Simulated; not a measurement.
# O6MoBa2Eu, PBE: a self-consistent calculation at fixed positions

Program: an electronic-structure code (development build), plane waves with its own PAW datasets. The cell is a known structure type with other elements put in, then strained and with its atoms displaced. It was generated, and needn't be a real material.

## Input

Lengths are in Å, energies in eV and positions fractional. Keys for the starting density, mixing and convergence are left out.

```yaml
crystal:
  lattice:
    - [-0.031992, 4.206942, 4.220681]
    - [4.189363, -0.063349, 4.252039]
    - [4.191641, 4.240577, -0.065627]
  atoms:
    - { symbol: O, position: [0.717904, 0.282393, 0.283879] }
    - { symbol: O, position: [0.286355, 0.709811, 0.288988] }
    - { symbol: O, position: [0.281657, 0.721373, 0.711862] }
    - { symbol: O, position: [0.722814, 0.281528, 0.714048] }
    - { symbol: O, position: [0.292305, 0.278018, 0.715266] }
    - { symbol: O, position: [0.716483, 0.707658, 0.289167] }
    - { symbol: Mo, position: [0.500252, 0.493588, 0.508021] }
    - { symbol: Ba, position: [0.257276, 0.245693, 0.252538] }
    - { symbol: Ba, position: [0.755256, 0.743845, 0.744953] }
    - { symbol: Eu, position: [0.997717, 0.998007, 0.997907] }
kpoints:
  mp_grid: { grid: [4, 4, 4], shift: [0.5, 0.5, 0.0] }
magnetization:
  spin_polarized: false
scf:
  occupations: { method: fermi_dirac }
  lower_state_search: "off"
hamiltonian:
  pseudopotentials: { kind: paw }
  xc: pbe
basis:
  ecutwfc: 420
```

## Result

- Free energy: -29029.9707 eV per cell, -2902.9971 eV per atom (its zero depends on the PAW datasets)
- Energy extrapolated to zero smearing: -29029.5147 eV per cell
- Valence electrons: 87
- k-points at the start of the run: 32
- Spin: not polarised

Electrons near each atom are the smooth valence density's integral over a sphere (radii in Å: O 0.95, Mo 1.40, Ba 1.40, Eu 1.40). The spheres may overlap, only waves up to 11 Å⁻¹ are summed, and the values aren't ionic charges.

| Atom | Electrons |
|---|---|
| O 1 | 5.77 |
| O 2 | 5.76 |
| O 3 | 5.79 |
| O 4 | 5.78 |
| O 5 | 5.79 |
| O 6 | 5.77 |
| Mo 7 | 14.95 |
| Ba 8 | 7.35 |
| Ba 9 | 7.35 |
| Eu 10 | 14.86 |

Long-wave Fourier components of the smooth valence density, as its integral over the cell times exp(-iG·r), in electrons:

| h k l | d, Å | Re | Im |
|---|---|---|---|
| 0 0 1 | 4.938 | -5.31 | 0.70 |
| 0 1 0 | 4.935 | -4.47 | -0.40 |
| 1 0 0 | 4.888 | -4.47 | 0.35 |
| 1 1 1 | 4.838 | -4.11 | 0.65 |
| 1 1 0 | 4.268 | 22.9 | 0.49 |
| 1 0 1 | 4.255 | 22.7 | 0.27 |
| 0 1 1 | 4.206 | 22.6 | 0.27 |
| 0 1 -1 | 3.048 | 17.1 | -0.17 |
| 1 0 -1 | 3.008 | 16.8 | 0.09 |
| 1 -1 0 | 3.002 | 16.4 | -1.10 |
| 1 2 1 | 2.984 | 16.4 | 0.78 |
| 1 1 2 | 2.981 | 16.5 | 0.05 |
| 2 1 1 | 2.979 | 16.5 | 0.74 |
| 1 1 -1 | 2.590 | 3.30 | -0.29 |

This state isn't known to be the ground state.
